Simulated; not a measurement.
# Cl2Fe2F8, PBE +U: a self-consistent calculation at fixed positions

Program: an electronic-structure code (development build), plane waves with its own PAW datasets. The cell is a known structure type with other elements put in, at an estimated volume. It was generated, and needn't be a real material.

## Input

Lengths are in Å, energies in eV and positions fractional. Keys for the starting density, mixing and convergence are left out.

```yaml
crystal:
  lattice:
    - [3.5812997, 3.5812997, 0.0]
    - [3.5812997, -3.5812997, 0.0]
    - [0.0, 0.0, 6.30490927]
  atoms:
    - { symbol: Cl, position: [0.0, 0.0, 0.0] }
    - { symbol: Cl, position: [0.5, 0.5, 0.0] }
    - { symbol: Fe, position: [0.0, 0.5, 0.5] }
    - { symbol: Fe, position: [0.5, 0.0, 0.5] }
    - { symbol: F, position: [0.25, 0.25, 0.5] }
    - { symbol: F, position: [0.75, 0.75, 0.5] }
    - { symbol: F, position: [0.25, 0.75, 0.5] }
    - { symbol: F, position: [0.75, 0.25, 0.5] }
    - { symbol: F, position: [0.0, 0.5, 0.21] }
    - { symbol: F, position: [0.5, 0.0, 0.21] }
    - { symbol: F, position: [0.0, 0.5, 0.79] }
    - { symbol: F, position: [0.5, 0.0, 0.79] }
kpoints:
  mp_grid: { grid: [4, 4, 3], shift: [0.0, 0.0, 0.0] }
magnetization:
  spin_polarized: false
scf:
  occupations: { method: fermi_dirac, width: 0.0319 }
hamiltonian:
  pseudopotentials: { kind: paw }
  xc: pbe
  hubbard: { projectors: atomic, sites: [{ species: Fe, l: d, u_eff: 2.52 }] }
basis:
  ecutwfc: 420
```

## Result

- Free energy: -17573.3372 eV per cell, -1464.4448 eV per atom (its zero depends on the PAW datasets)
- Energy extrapolated to zero smearing: -17573.3049 eV per cell
- Valence electrons: 102
- k-points at the start of the run: 12
- Spin: not polarised

Electrons near each atom are the smooth valence density's integral over a sphere (radii in Å: Cl 1.28, Fe 1.40, F 0.96). The spheres may overlap, only waves up to 11 Å⁻¹ are summed, and the values aren't ionic charges.

| Atom | Electrons |
|---|---|
| Cl 1 | 5.78 |
| Cl 2 | 5.78 |
| Fe 3 | 17.74 |
| Fe 4 | 17.74 |
| F 5 | 6.79 |
| F 6 | 6.79 |
| F 7 | 6.79 |
| F 8 | 6.79 |
| F 9 | 6.59 |
| F 10 | 6.59 |
| F 11 | 6.59 |
| F 12 | 6.59 |

Eigenvalues of the Hubbard occupation matrices (for one spin):

- Fe 3 3d: 0.36 0.46 0.80 0.80 0.94
- Fe 4 3d: 0.36 0.46 0.80 0.80 0.94

Long-wave Fourier components of the smooth valence density, as its integral over the cell times exp(-iG·r), in electrons:

| h k l | d, Å | Re | Im |
|---|---|---|---|
| 0 0 1 | 6.305 | -36.7 | 0.00 |
| 1 1 0 | 3.581 | -39.3 | 0.00 |
| 1 -1 0 | 3.581 | -39.3 | 0.00 |
| 0 0 2 | 3.152 | 32.7 | 0.00 |
| 1 1 1 | 3.114 | 24.4 | 0.00 |
| 1 1 -1 | 3.114 | 24.4 | 0.00 |
| 1 -1 1 | 3.114 | 24.4 | 0.00 |
| 1 -1 -1 | 3.114 | 24.4 | 0.00 |
| 0 2 0 | 2.532 | 25.1 | 0.00 |
| 2 0 0 | 2.532 | 25.1 | 0.00 |
| 1 1 2 | 2.366 | 1.33 | 0.00 |
| 1 1 -2 | 2.366 | 1.33 | 0.00 |
| 1 -1 2 | 2.366 | 1.33 | 0.00 |
| 1 -1 -2 | 2.366 | 1.33 | 0.00 |

This state isn't known to be the ground state.
